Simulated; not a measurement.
# Zn2N6Na2, r2SCAN: a self-consistent calculation at fixed positions

Program: an electronic-structure code (development build), plane waves with its own PAW datasets. The cell is a known structure type with other elements put in, at an estimated volume. It was generated, and needn't be a real material.

## Input

Lengths are in Å, energies in eV and positions fractional. Keys for the starting density, mixing and convergence are left out.

```yaml
crystal:
  lattice:
    - [2.558224, 4.430968, 0.0]
    - [-2.558224, 4.430968, 0.0]
    - [0.0, -2.953979, 4.89815]
  atoms:
    - { symbol: Zn, position: [0.3428, 0.3428, 0.0284] }
    - { symbol: Zn, position: [0.6572, 0.6572, 0.9716] }
    - { symbol: "N", position: [0.5368, 0.943, 0.7767] }
    - { symbol: "N", position: [0.2969, 0.5368, 0.7767] }
    - { symbol: "N", position: [0.943, 0.2969, 0.7767] }
    - { symbol: "N", position: [0.4632, 0.057, 0.2233] }
    - { symbol: "N", position: [0.7031, 0.4632, 0.2233] }
    - { symbol: "N", position: [0.057, 0.7031, 0.2233] }
    - { symbol: Na, position: [0.1446, 0.1446, 0.4338] }
    - { symbol: Na, position: [0.8554, 0.8554, 0.5662] }
kpoints:
  mp_grid: { grid: [4, 4, 4], shift: [0.0, 0.0, 0.0] }
magnetization:
  spin_polarized: false
scf:
  occupations: { method: fermi_dirac }
  lower_state_search: "off"
hamiltonian:
  pseudopotentials: { kind: paw }
  xc: r2scan
basis:
  ecutwfc: 500
```

## Result

- Free energy: -11918.2489 eV per cell, -1191.8249 eV per atom (its zero depends on the PAW datasets)
- Energy extrapolated to zero smearing: -11918.1075 eV per cell
- Valence electrons: 72
- k-points at the start of the run: 14
- Spin: not polarised

Electrons near each atom are the smooth valence density's integral over a sphere (radii in Å: Zn 1.40, N 1.02, Na 1.40). The spheres may overlap, only waves up to 11 Å⁻¹ are summed, and the values aren't ionic charges.

| Atom | Electrons |
|---|---|
| Zn 1 | 12.69 |
| Zn 2 | 12.69 |
| N 3 | 4.53 |
| N 4 | 4.53 |
| N 5 | 4.53 |
| N 6 | 4.53 |
| N 7 | 4.53 |
| N 8 | 4.53 |
| Na 9 | 8.81 |
| Na 10 | 8.81 |

Long-wave Fourier components of the smooth valence density, as its integral over the cell times exp(-iG·r), in electrons:

| h k l | d, Å | Re | Im |
|---|---|---|---|
| 0 0 1 | 4.898 | 9.96 | 0.00 |
| 0 1 0 | 4.242 | -4.04 | 0.00 |
| 1 1 -1 | 4.242 | -4.04 | 0.00 |
| 1 0 0 | 4.242 | -4.04 | 0.00 |
| 0 1 -1 | 3.794 | -14.1 | 0.00 |
| 1 0 -1 | 3.794 | -14.1 | 0.00 |
| 1 1 0 | 3.794 | -14.1 | 0.00 |
| 1 1 -2 | 2.828 | -20.5 | 0.00 |
| 0 1 1 | 2.828 | -20.5 | 0.00 |
| 1 0 1 | 2.828 | -20.5 | 0.00 |
| 1 2 -1 | 2.558 | 19.8 | 0.00 |
| 1 -1 0 | 2.558 | 19.8 | 0.00 |
| 2 1 -1 | 2.558 | 19.8 | 0.00 |
| 0 1 -2 | 2.449 | -4.33 | 0.00 |

This state isn't known to be the ground state.
